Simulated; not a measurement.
# Cm2As2, LDA +U: a self-consistent calculation at fixed positions

Program: an electronic-structure code (development build), plane waves with its own PAW datasets. The cell is a known structure type with other elements put in, at an estimated volume. It was generated, and needn't be a real material.

## Input

Lengths are in Å, energies in eV and positions fractional. Keys for the starting density, mixing and convergence are left out.

```yaml
crystal:
  lattice:
    - [6.04442894, 3.02221447, 3.02221447]
    - [3.02221447, 6.04442894, 3.02221447]
    - [3.02221447, 3.02221447, 6.04442894]
  atoms:
    - { symbol: Cm, position: [0.0, 0.0, 0.0], spin: 7.0 }
    - { symbol: Cm, position: [0.5, 0.5, 0.5], spin: 7.0 }
    - { symbol: As, position: [0.25, 0.25, 0.25] }
    - { symbol: As, position: [0.75, 0.75, 0.75] }
kpoints:
  mp_grid: { grid: [5, 5, 5], shift: [0.5, 0.5, 0.5] }
magnetization:
  spin_polarized: true
scf:
  occupations: { method: fermi_dirac, width: 0.023 }
hamiltonian:
  pseudopotentials: { kind: paw }
  xc: lda
  hubbard:
    projectors: all-electron-ortho-atomic
    sites: [{ species: Cm, l: f, u_eff: 6.62 }]
basis:
  ecutwfc: 420
```

## Result

- Free energy: -41114.6332 eV per cell, -10278.6583 eV per atom (its zero depends on the PAW datasets)
- Energy extrapolated to zero smearing: -41114.6326 eV per cell
- Valence electrons: 66
- k-points at the start of the run: 19
- Spin: collinear
- Total spin moment of the cell: about 14.1 μB

Electrons near each atom are the smooth valence density's integral over a sphere (radii in Å: Cm 1.40, As 1.40). The spheres may overlap, only waves up to 11 Å⁻¹ are summed, and the values aren't ionic charges. The spin moments are the program's own, from other spheres that don't overlap.

| Atom | Electrons | Spin moment, μB |
|---|---|---|
| Cm 1 | 15.24 | 6.88 |
| Cm 2 | 15.24 | 6.88 |
| As 3 | 14.18 | -0.11 |
| As 4 | 14.18 | -0.11 |

Long-wave Fourier components of the smooth valence density, as its integral over the cell times exp(-iG·r), in electrons:

| h k l | d, Å | Re | Im |
|---|---|---|---|
| 1 0 1 | 3.490 | -0.39 | 0.00 |
| 0 1 1 | 3.490 | -0.39 | 0.00 |
| 1 1 0 | 3.490 | -0.39 | 0.00 |
| 2 2 2 | 3.490 | -0.38 | 0.00 |
| 1 1 2 | 3.022 | 39.5 | 0.00 |
| 2 1 1 | 3.022 | 39.5 | 0.00 |
| 1 2 1 | 3.022 | 39.5 | 0.00 |
| 3 2 3 | 2.137 | 27.5 | 0.00 |
| 0 1 -1 | 2.137 | 27.4 | 0.00 |
| 1 0 -1 | 2.137 | 27.4 | 0.00 |
| 1 -1 0 | 2.137 | 27.4 | 0.00 |
| 2 3 3 | 2.137 | 27.5 | 0.00 |
| 3 3 2 | 2.137 | 27.5 | 0.00 |
| 3 2 1 | 1.823 | -3.69 | 0.00 |

This state isn't known to be the ground state. An open f shell has many self-consistent states, and a run often ends in a higher one.
